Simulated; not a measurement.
# Sm2Se6Yb2, PBE: a self-consistent calculation at fixed positions

Program: an electronic-structure code (development build), plane waves with its own PAW datasets. The cell is a slab in vacuum. It was generated, and needn't be a real material.

## Input

Lengths are in Å, energies in eV and positions fractional. Keys for the starting density, mixing and convergence are left out.

```yaml
crystal:
  lattice:
    - [12.161373, 0.0, 0.0]
    - [0.430061, -4.027825, 0.0]
    - [0.0, 0.0, 21.75781224]
  atoms:
    - { symbol: Sm, position: [0.584467, 0.566609, 0.51396223] }
    - { symbol: Sm, position: [0.231215, 0.235922, 0.39828577] }
    - { symbol: Se, position: [0.662639, 0.008741, 0.60933572] }
    - { symbol: Se, position: [0.412543, 0.624535, 0.39066428] }
    - { symbol: Se, position: [0.879016, 0.402669, 0.53883515] }
    - { symbol: Se, position: [0.401791, 0.145109, 0.52145756] }
    - { symbol: Se, position: [0.683783, 0.994895, 0.43816974] }
    - { symbol: Se, position: [0.141444, 0.785882, 0.4717321] }
    - { symbol: Yb, position: [0.913449, 0.887282, 0.45592583] }
    - { symbol: Yb, position: [0.271966, 0.70464, 0.5776601] }
kpoints:
  mp_grid: { grid: [2, 5, 1], shift: [0.0, 0.5, 0.0] }
magnetization:
  spin_polarized: false
scf:
  occupations: { method: fermi_dirac }
  lower_state_search: "off"
hamiltonian:
  pseudopotentials: { kind: paw }
  xc: pbe
efield:
  axis: 3
  dipole_correction: true
basis:
  ecutwfc: 420
```

## Result

- Free energy: -76894.3646 eV per cell, -7689.4365 eV per atom (its zero depends on the PAW datasets)
- Energy extrapolated to zero smearing: -76893.4635 eV per cell
- Valence electrons: 176
- k-points at the start of the run: 6
- Spin: not polarised

Electrons near each atom are the smooth valence density's integral over a sphere (radii in Å: Sm 1.40, Se 1.40, Yb 1.40). The spheres may overlap, only waves up to 11 Å⁻¹ are summed, and the values aren't ionic charges.

| Atom | Electrons |
|---|---|
| Sm 1 | 13.62 |
| Sm 2 | 13.70 |
| Se 3 | 14.75 |
| Se 4 | 14.87 |
| Se 5 | 14.92 |
| Se 6 | 15.04 |
| Se 7 | 15.00 |
| Se 8 | 15.18 |
| Yb 9 | 22.06 |
| Yb 10 | 22.02 |

Long-wave Fourier components of the smooth valence density, as its integral over the cell times exp(-iG·r), in electrons:

| h k l | d, Å | Re | Im |
|---|---|---|---|
| 0 0 1 | 21.758 | -158 | -6.20 |
| 1 0 0 | 12.093 | -14.2 | -8.91 |
| 0 0 2 | 10.879 | 112 | 9.69 |
| 1 0 1 | 10.570 | 2.25 | 2.26 |
| 1 0 -1 | 10.570 | 17.1 | 10.0 |
| 1 0 2 | 8.088 | 9.45 | 9.25 |
| 1 0 -2 | 8.088 | -6.56 | -7.57 |
| 0 0 3 | 7.253 | -55.7 | -9.41 |
| 1 0 3 | 6.220 | -12.3 | -22.4 |
| 1 0 -3 | 6.220 | -13.1 | 4.68 |
| 2 0 0 | 6.046 | -24.1 | 13.5 |
| 2 0 1 | 5.826 | 24.8 | -20.3 |
| 2 0 -1 | 5.826 | 12.8 | -5.89 |
| 0 0 4 | 5.439 | 8.08 | 6.42 |

This state isn't known to be the ground state.
